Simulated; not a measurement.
# Co2N2, r2SCAN: a self-consistent calculation at fixed positions

Program: an electronic-structure code (development build), plane waves with its own PAW datasets. The cell is a known structure type with other elements put in, at an estimated volume. It was generated, and needn't be a real material.

## Input

Lengths are in Å, energies in eV and positions fractional. Keys for the starting density, mixing and convergence are left out.

```yaml
crystal:
  lattice:
    - [4.15409335, 2.07704667, 2.07704667]
    - [2.07704667, 4.15409335, 2.07704667]
    - [2.07704667, 2.07704667, 4.15409335]
  symmetry: { detect: false, time_reversal: true }
  atoms:
    - { symbol: Co, position: [0.0, 0.0, 0.0], spin: 4.0 }
    - { symbol: Co, position: [0.5, 0.5, 0.5], spin: 4.0 }
    - { symbol: "N", position: [0.25, 0.25, 0.25] }
    - { symbol: "N", position: [0.75, 0.75, 0.75] }
kpoints:
  mp_grid: { grid: [7, 7, 7], shift: [0.5, 0.5, 0.5] }
magnetization:
  spin_polarized: true
scf:
  occupations: { method: fermi_dirac, width: 0.0224 }
hamiltonian:
  pseudopotentials: { kind: paw }
  xc: r2scan
basis:
  ecutwfc: 500
```

## Result

- Free energy: -11030.9568 eV per cell, -2757.7392 eV per atom (its zero depends on the PAW datasets)
- Energy extrapolated to zero smearing: -11030.9551 eV per cell
- Valence electrons: 44
- k-points at the start of the run: 172
- Spin: collinear, with every site's spin moment under 0.01 μB

Electrons near each atom are the smooth valence density's integral over a sphere (radii in Å: Co 1.39, N 1.02). The spheres may overlap, only waves up to 11 Å⁻¹ are summed, and the values aren't ionic charges.

| Atom | Electrons |
|---|---|
| Co 1 | 17.02 |
| Co 2 | 17.02 |
| N 3 | 4.87 |
| N 4 | 4.87 |

Long-wave Fourier components of the smooth valence density, as its integral over the cell times exp(-iG·r), in electrons:

| h k l | d, Å | Re | Im |
|---|---|---|---|
| 0 1 1 | 2.398 | 16.6 | 0.00 |
| 1 0 1 | 2.398 | 16.6 | 0.00 |
| 1 1 0 | 2.398 | 16.6 | 0.00 |
| 2 2 2 | 2.398 | 16.6 | 0.00 |
| 1 1 2 | 2.077 | 24.1 | 0.00 |
| 1 2 1 | 2.077 | 24.1 | 0.00 |
| 2 1 1 | 2.077 | 24.1 | 0.00 |
| 0 1 -1 | 1.469 | 15.8 | 0.00 |
| 1 0 -1 | 1.469 | 15.8 | 0.00 |
| 1 -1 0 | 1.469 | 15.8 | 0.00 |
| 2 3 3 | 1.469 | 15.7 | 0.00 |
| 3 2 3 | 1.469 | 15.7 | 0.00 |
| 3 3 2 | 1.469 | 15.7 | 0.00 |
| 0 0 2 | 1.252 | 9.89 | 0.00 |

This state isn't known to be the ground state.
